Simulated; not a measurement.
# Ga3Pt2, PBE: a self-consistent calculation at fixed positions

Program: an electronic-structure code (development build), plane waves with its own PAW datasets. The cell is a crystal's, with a point defect. It was generated, and needn't be a real material.

## Input

Lengths are in Å, energies in eV and positions fractional. Keys for the starting density, mixing and convergence are left out.

```yaml
crystal:
  lattice:
    - [4.209001, -0.000189, 0.000308]
    - [-2.104664, 3.645393, -0.000393]
    - [0.000377, -0.000338, 5.156909]
  atoms:
    - { symbol: Ga, position: [0.302757, 0.66421, 0.153966] }
    - { symbol: Pt, position: [0.67703, 0.279672, 0.824961] }
    - { symbol: Ga, position: [0.997916, 0.99231, 0.030479] }
    - { symbol: Ga, position: [0.319269, 0.671703, 0.653112] }
    - { symbol: Pt, position: [0.706347, 0.390397, 0.406403] }
kpoints:
  mp_grid: { grid: [5, 5, 4], shift: [0.0, 0.0, 0.5] }
magnetization:
  spin_polarized: false
scf:
  occupations: { method: fermi_dirac }
  lower_state_search: "off"
hamiltonian:
  pseudopotentials: { kind: paw }
  xc: pbe
basis:
  ecutwfc: 420
```

## Result

- Free energy: -36394.1697 eV per cell, -7278.8339 eV per atom (its zero depends on the PAW datasets)
- Energy extrapolated to zero smearing: -36394.1351 eV per cell
- Valence electrons: 75
- k-points at the start of the run: 50
- Spin: not polarised

Electrons near each atom are the smooth valence density's integral over a sphere (radii in Å: Ga 1.40, Pt 1.40). The spheres may overlap, only waves up to 11 Å⁻¹ are summed, and the values aren't ionic charges.

| Atom | Electrons |
|---|---|
| Ga 1 | 12.42 |
| Pt 2 | 17.58 |
| Ga 3 | 12.31 |
| Ga 4 | 12.42 |
| Pt 5 | 17.35 |

Long-wave Fourier components of the smooth valence density, as its integral over the cell times exp(-iG·r), in electrons:

| h k l | d, Å | Re | Im |
|---|---|---|---|
| 0 0 1 | 5.157 | 5.24 | 2.87 |
| 0 1 0 | 3.645 | -12.0 | -2.66 |
| 1 -1 0 | 3.645 | -17.7 | -3.94 |
| 1 0 0 | 3.645 | -6.47 | 5.22 |
| 1 -1 1 | 2.977 | 8.30 | -1.89 |
| 0 1 -1 | 2.977 | 9.06 | -0.32 |
| 1 0 1 | 2.977 | 6.42 | -9.40 |
| 0 1 1 | 2.977 | 20.3 | 2.65 |
| 1 0 -1 | 2.977 | 12.8 | 0.71 |
| 1 -1 -1 | 2.976 | 8.34 | 11.4 |
| 0 0 2 | 2.579 | 0.04 | -2.53 |
| 1 -1 2 | 2.105 | 31.7 | -5.60 |
| 0 1 -2 | 2.105 | -13.6 | 0.30 |
| 1 0 2 | 2.105 | -14.0 | 1.80 |

This state isn't known to be the ground state.
